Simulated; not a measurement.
# S8Sm6, PBE: a self-consistent calculation at fixed positions

Program: an electronic-structure code (development build), plane waves with its own PAW datasets. The cell is strained, with displaced atoms. It was generated, and needn't be a real material.

## Input

Lengths are in Å, energies in eV and positions fractional. Keys for the starting density, mixing and convergence are left out.

```yaml
crystal:
  lattice:
    - [-4.2861, 3.906196, 4.216458]
    - [4.266352, -4.005613, 4.296129]
    - [4.494603, 4.214116, -4.315876]
  atoms:
    - { symbol: S, position: [0.166184, 0.143255, 0.139766] }
    - { symbol: S, position: [0.857755, 0.535771, 0.997476] }
    - { symbol: S, position: [0.515197, 0.952127, 0.352601] }
    - { symbol: S, position: [0.006871, 0.846008, 0.490962] }
    - { symbol: S, position: [0.321111, 0.496205, 0.028185] }
    - { symbol: S, position: [0.63628, 0.650612, 0.632874] }
    - { symbol: S, position: [0.986302, 0.343636, 0.480819] }
    - { symbol: S, position: [0.50484, 0.023288, 0.85774] }
    - { symbol: Sm, position: [0.260215, 0.613748, 0.38607] }
    - { symbol: Sm, position: [0.400476, 0.278522, 0.692909] }
    - { symbol: Sm, position: [0.724268, 0.874794, 0.137891] }
    - { symbol: Sm, position: [0.116922, 0.74781, 0.861914] }
    - { symbol: Sm, position: [0.643923, 0.417113, 0.237651] }
    - { symbol: Sm, position: [0.897655, 0.122495, 0.751278] }
kpoints:
  mp_grid: { grid: [3, 3, 3], shift: [0.0, 0.5, 0.0] }
magnetization:
  spin_polarized: false
scf:
  occupations: { method: fermi_dirac }
  lower_state_search: "off"
hamiltonian:
  pseudopotentials: { kind: paw }
  xc: pbe
basis:
  ecutwfc: 420
```

## Result

- Free energy: -56684.0192 eV per cell, -4048.8585 eV per atom (its zero depends on the PAW datasets)
- Energy extrapolated to zero smearing: -56681.7444 eV per cell
- Valence electrons: 144
- k-points at the start of the run: 14
- Spin: not polarised

Electrons near each atom are the smooth valence density's integral over a sphere (radii in Å: S 1.32, Sm 1.40). The spheres may overlap, only waves up to 11 Å⁻¹ are summed, and the values aren't ionic charges.

| Atom | Electrons |
|---|---|
| S 1 | 5.34 |
| S 2 | 5.43 |
| S 3 | 5.41 |
| S 4 | 5.44 |
| S 5 | 5.51 |
| S 6 | 5.45 |
| S 7 | 5.40 |
| S 8 | 5.42 |
| Sm 9 | 13.80 |
| Sm 10 | 13.73 |
| Sm 11 | 13.73 |
| Sm 12 | 13.70 |
| Sm 13 | 13.77 |
| Sm 14 | 13.72 |

Long-wave Fourier components of the smooth valence density, as the integral over the cell of the density times exp(-iG·r), in electrons:

| h k l | d, Å | Re | Im |
|---|---|---|---|
| 1 0 -1 | 6.113 | -7.56 | -3.65 |
| 0 0 1 | 6.101 | 3.58 | 1.78 |
| 0 1 0 | 6.091 | -5.08 | 4.33 |
| 0 1 -1 | 5.943 | -5.18 | -8.02 |
| 1 -1 0 | 5.808 | 4.21 | 3.05 |
| 1 0 0 | 5.803 | -1.26 | 1.27 |
| 1 -1 -1 | 4.376 | -4.37 | -7.10 |
| 1 1 -1 | 4.255 | 2.35 | -1.57 |
| 1 -1 1 | 4.056 | 7.60 | -4.94 |
| 1 0 -2 | 3.591 | -9.47 | -21.7 |
| 0 1 1 | 3.551 | 16.6 | 16.4 |
| 1 1 -2 | 3.524 | -5.36 | -19.2 |
| 0 1 -2 | 3.463 | 8.81 | 22.6 |
| 1 -2 0 | 3.461 | 7.44 | 26.5 |

This state isn't known to be the ground state. Spin polarisation was switched off, and a magnetic state may lie much lower.
